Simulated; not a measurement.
# Hf2C, LDA with spin-orbit coupling: a self-consistent calculation at fixed positions

Program: an electronic-structure code (development build), plane waves with its own PAW datasets. The cell is a known structure type with other elements put in, at an estimated volume. It was generated, and needn't be a real material.

## Input

Lengths are in Å, energies in eV and positions fractional. Keys for the starting density, mixing and convergence are left out.

```yaml
crystal:
  lattice:
    - [0.0, 2.974859, 0.0]
    - [2.974859, 0.0, 0.0]
    - [1.487429, 1.487429, -5.342988]
  atoms:
    - { symbol: Hf, position: [0.34, 0.34, 0.32] }
    - { symbol: Hf, position: [0.66, 0.66, 0.68] }
    - { symbol: C, position: [0.0, 0.0, 0.0] }
kpoints:
  mp_grid: { grid: [6, 6, 4], shift: [0.5, 0.5, 0.0] }
magnetization:
  noncollinear: true
  spin_orbit: true
scf:
  occupations: { method: gaussian, width: 0.0791 }
hamiltonian:
  pseudopotentials: { kind: paw_fr }
  xc: lda
basis:
  ecutwfc: 420
```

## Result

- Free energy: -31229.9938 eV per cell, -10409.9979 eV per atom (its zero depends on the PAW datasets)
- Energy extrapolated to zero smearing: -31229.9906 eV per cell
- Valence electrons: 56
- k-points at the start of the run: 45
- Spin: spinor wavefunctions, with every site's spin moment under 0.01 μB

Electrons near each atom are the smooth valence density's integral over a sphere (radii in Å: Hf 1.40, C 1.06). The spheres may overlap, only waves up to 11 Å⁻¹ are summed, and the values aren't ionic charges.

| Atom | Electrons |
|---|---|
| Hf 1 | 24.27 |
| Hf 2 | 24.27 |
| C 3 | 3.35 |

Long-wave Fourier components of the smooth valence density, as its integral over the cell times exp(-iG·r), in electrons:

| h k l | d, Å | Re | Im |
|---|---|---|---|
| 0 0 1 | 5.343 | -15.9 | 0.00 |
| 0 1 0 | 2.866 | -15.9 | 0.00 |
| 1 0 0 | 2.866 | -15.9 | 0.00 |
| 0 1 1 | 2.866 | -15.9 | 0.00 |
| 1 0 1 | 2.866 | -15.9 | 0.00 |
| 0 0 2 | 2.671 | -18.2 | 0.00 |
| 0 1 -1 | 2.283 | 29.2 | 0.00 |
| 1 0 -1 | 2.283 | 29.2 | 0.00 |
| 0 1 2 | 2.283 | 29.2 | 0.00 |
| 1 0 2 | 2.283 | 29.2 | 0.00 |
| 1 1 1 | 2.103 | 26.8 | 0.00 |
| 1 -1 0 | 2.103 | 26.8 | 0.00 |
| 1 1 0 | 1.957 | -8.95 | 0.00 |
| 1 1 2 | 1.957 | -8.94 | 0.00 |

This state isn't known to be the ground state.
